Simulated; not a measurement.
# Cl8Nd6Co, LDA: a self-consistent calculation at fixed positions

Program: an electronic-structure code (development build), plane waves with its own PAW datasets. The cell is a known structure type with other elements put in, at an estimated volume. It was generated, and needn't be a real material.

## Input

Lengths are in Å, energies in eV and positions fractional. Keys for the starting density, mixing and convergence are left out.

```yaml
crystal:
  lattice:
    - [0.0, 5.630851, 5.630851]
    - [5.630851, 0.0, 5.630851]
    - [5.630851, 5.630851, 0.0]
  atoms:
    - { symbol: Cl, position: [0.757, 0.243, 0.243] }
    - { symbol: Cl, position: [0.243, 0.757, 0.243] }
    - { symbol: Cl, position: [0.243, 0.757, 0.757] }
    - { symbol: Cl, position: [0.757, 0.243, 0.757] }
    - { symbol: Cl, position: [0.243, 0.243, 0.757] }
    - { symbol: Cl, position: [0.757, 0.757, 0.243] }
    - { symbol: Cl, position: [0.25, 0.25, 0.25] }
    - { symbol: Cl, position: [0.75, 0.75, 0.75] }
    - { symbol: Nd, position: [0.5, 0.0, 0.0] }
    - { symbol: Nd, position: [0.5, 0.0, 0.5] }
    - { symbol: Nd, position: [0.0, 0.5, 0.5] }
    - { symbol: Nd, position: [0.0, 0.5, 0.0] }
    - { symbol: Nd, position: [0.5, 0.5, 0.0] }
    - { symbol: Nd, position: [0.0, 0.0, 0.5] }
    - { symbol: Co, position: [0.0, 0.0, 0.0] }
kpoints:
  mp_grid: { grid: [3, 3, 3], shift: [0.0, 0.0, 0.0] }
magnetization:
  spin_polarized: false
scf:
  occupations: { method: fermi_dirac }
  lower_state_search: "off"
hamiltonian:
  pseudopotentials: { kind: paw }
  xc: lda
basis:
  ecutwfc: 420
```

## Result

- Free energy: -56292.7583 eV per cell, -3752.8506 eV per atom (its zero depends on the PAW datasets)
- Energy extrapolated to zero smearing: -56290.9732 eV per cell
- Valence electrons: 157
- k-points at the start of the run: 4
- Spin: not polarised

Electrons near each atom are the smooth valence density's integral over a sphere (radii in Å: Cl 1.28, Nd 1.40, Co 1.39). The spheres may overlap, only waves up to 11 Å⁻¹ are summed, and the values aren't ionic charges.

| Atom | Electrons |
|---|---|
| Cl 1 | 6.27 |
| Cl 2 | 6.27 |
| Cl 3 | 6.27 |
| Cl 4 | 6.27 |
| Cl 5 | 6.27 |
| Cl 6 | 6.27 |
| Cl 7 | 6.36 |
| Cl 8 | 6.36 |
| Nd 9 | 11.66 |
| Nd 10 | 11.66 |
| Nd 11 | 11.66 |
| Nd 12 | 11.66 |
| Nd 13 | 11.66 |
| Nd 14 | 11.66 |
| Co 15 | 16.09 |

Long-wave Fourier components of the smooth valence density, as its integral over the cell times exp(-iG·r), in electrons:

| h k l | d, Å | Re | Im |
|---|---|---|---|
| 0 0 1 | 6.502 | 17.4 | 0.00 |
| 0 1 0 | 6.502 | 17.4 | 0.00 |
| 1 0 0 | 6.502 | 17.4 | 0.00 |
| 1 1 1 | 6.502 | 17.4 | 0.00 |
| 0 1 1 | 5.631 | -6.35 | 0.00 |
| 1 0 1 | 5.631 | -6.35 | 0.00 |
| 1 1 0 | 5.631 | -6.35 | 0.00 |
| 0 1 -1 | 3.982 | -3.28 | 0.00 |
| 1 0 -1 | 3.982 | -3.28 | 0.00 |
| 1 1 2 | 3.982 | -3.28 | 0.00 |
| 1 2 1 | 3.982 | -3.28 | 0.00 |
| 1 -1 0 | 3.982 | -3.28 | 0.00 |
| 2 1 1 | 3.982 | -3.28 | 0.00 |
| 0 1 2 | 3.396 | 13.0 | 0.00 |

This state isn't known to be the ground state.
